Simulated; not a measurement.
# SnF4, r2SCAN: a self-consistent calculation at fixed positions

Program: an electronic-structure code (development build), plane waves with its own PAW datasets. The cell is a slab in vacuum. It was generated, and needn't be a real material.

## Input

Lengths are in Å, energies in eV and positions fractional. Keys for the starting density, mixing and convergence are left out.

```yaml
crystal:
  lattice:
    - [4.107582, 0.0, 0.0]
    - [2.051942, 4.512254, 0.0]
    - [0.0, 0.0, 19.9315776]
  atoms:
    - { symbol: Sn, position: [0.878295, 0.336695, 0.55109995] }
    - { symbol: F, position: [0.181803, 0.593126, 0.42645897] }
    - { symbol: F, position: [0.636311, 0.715241, 0.51091761] }
    - { symbol: F, position: [0.932516, 0.214655, 0.45877877] }
    - { symbol: F, position: [0.34017, 0.341123, 0.57354103] }
kpoints:
  mp_grid: { grid: [5, 4, 1], shift: [0.0, 0.0, 0.0] }
magnetization:
  spin_polarized: false
scf:
  occupations: { method: fermi_dirac }
  lower_state_search: "off"
hamiltonian:
  pseudopotentials: { kind: paw }
  xc: r2scan
efield:
  axis: 3
  dipole_correction: true
basis:
  ecutwfc: 500
```

## Result

- Free energy: -9272.2988 eV per cell, -1854.4598 eV per atom (its zero depends on the PAW datasets)
- Energy extrapolated to zero smearing: -9272.1711 eV per cell
- Valence electrons: 42
- k-points at the start of the run: 11
- Spin: not polarised

Electrons near each atom are the smooth valence density's integral over a sphere (radii in Å: Sn 1.40, F 0.96). The spheres may overlap, only waves up to 11 Å⁻¹ are summed, and the values aren't ionic charges.

| Atom | Electrons |
|---|---|
| Sn 1 | 12.57 |
| F 2 | 6.34 |
| F 3 | 6.71 |
| F 4 | 6.65 |
| F 5 | 6.74 |

Long-wave Fourier components of the smooth valence density, as its integral over the cell times exp(-iG·r), in electrons:

| h k l | d, Å | Re | Im |
|---|---|---|---|
| 0 0 1 | 19.932 | -39.2 | 2.86 |
| 0 0 2 | 9.966 | 31.5 | -5.13 |
| 0 0 3 | 6.644 | -20.6 | 6.40 |
| 0 0 4 | 4.983 | 9.00 | -6.61 |
| 0 1 0 | 4.512 | -13.9 | -10.6 |
| 0 1 1 | 4.401 | 17.4 | 8.35 |
| 0 1 -1 | 4.401 | 8.01 | 11.0 |
| 0 1 2 | 4.111 | -17.4 | -4.47 |
| 0 1 -2 | 4.111 | -1.16 | -9.58 |
| 0 0 5 | 3.986 | 1.14 | 5.92 |
| 1 0 0 | 3.739 | 7.43 | 3.06 |
| 1 1 0 | 3.738 | 0.47 | -7.45 |
| 0 1 3 | 3.733 | 14.0 | -0.35 |
| 0 1 -3 | 3.733 | -4.88 | 6.75 |

This state isn't known to be the ground state.
